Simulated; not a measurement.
# VF3Rb, PBE: a self-consistent calculation at fixed positions

Program: an electronic-structure code (development build), plane waves with its own PAW datasets. The cell is a known structure type with other elements put in, then strained and with its atoms displaced. It was generated, and needn't be a real material.

## Input

Lengths are in Å, energies in eV and positions fractional. Keys for the starting density, mixing and convergence are left out.

```yaml
crystal:
  lattice:
    - [4.319253, -0.025487, 0.037429]
    - [-0.025487, 4.222695, -0.024587]
    - [0.037429, -0.024587, 4.285916]
  atoms:
    - { symbol: V, position: [0.510648, 0.497524, 0.497969] }
    - { symbol: F, position: [0.500879, 0.498763, 0.990372] }
    - { symbol: F, position: [0.007144, 0.517428, 0.524084] }
    - { symbol: F, position: [0.513005, 0.993628, 0.495656] }
    - { symbol: Rb, position: [0.986837, 0.986583, 0.986152] }
kpoints:
  mp_grid: { grid: [4, 4, 4], shift: [0.5, 0.0, 0.5] }
magnetization:
  spin_polarized: false
scf:
  occupations: { method: fermi_dirac }
  lower_state_search: "off"
hamiltonian:
  pseudopotentials: { kind: paw }
  xc: pbe
basis:
  ecutwfc: 420
```

## Result

- Free energy: -8608.0113 eV per cell, -1721.6023 eV per atom (its zero depends on the PAW datasets)
- Energy extrapolated to zero smearing: -8607.8833 eV per cell
- Valence electrons: 43
- k-points at the start of the run: 32
- Spin: not polarised

Electrons near each atom are the smooth valence density's integral over a sphere (radii in Å: V 1.40, F 0.96, Rb 1.40). The spheres may overlap, only waves up to 11 Å⁻¹ are summed, and the values aren't ionic charges.

| Atom | Electrons |
|---|---|
| V 1 | 12.05 |
| F 2 | 6.70 |
| F 3 | 6.69 |
| F 4 | 6.70 |
| Rb 5 | 7.47 |

Long-wave Fourier components of the smooth valence density, as its integral over the cell times exp(-iG·r), in electrons:

| h k l | d, Å | Re | Im |
|---|---|---|---|
| 1 0 0 | 4.319 | -10.5 | 1.44 |
| 0 0 1 | 4.285 | -10.4 | 1.55 |
| 0 1 0 | 4.222 | -10.4 | 1.23 |
| 1 0 1 | 3.068 | 7.23 | 0.74 |
| 1 -1 0 | 3.037 | 7.14 | -0.46 |
| 0 1 -1 | 3.025 | 7.09 | 0.47 |
| 1 0 -1 | 3.016 | 7.03 | -1.51 |
| 1 1 0 | 3.001 | 7.02 | 1.35 |
| 0 1 1 | 2.991 | 6.77 | -1.23 |
| 1 -1 1 | 2.502 | 10.5 | 0.13 |
| 1 1 1 | 2.463 | 10.1 | -0.18 |
| 1 -1 -1 | 2.454 | 10.2 | 0.38 |
| 1 1 -1 | 2.454 | 10.3 | 0.08 |
| 2 0 0 | 2.159 | 21.4 | -1.61 |

This state isn't known to be the ground state.
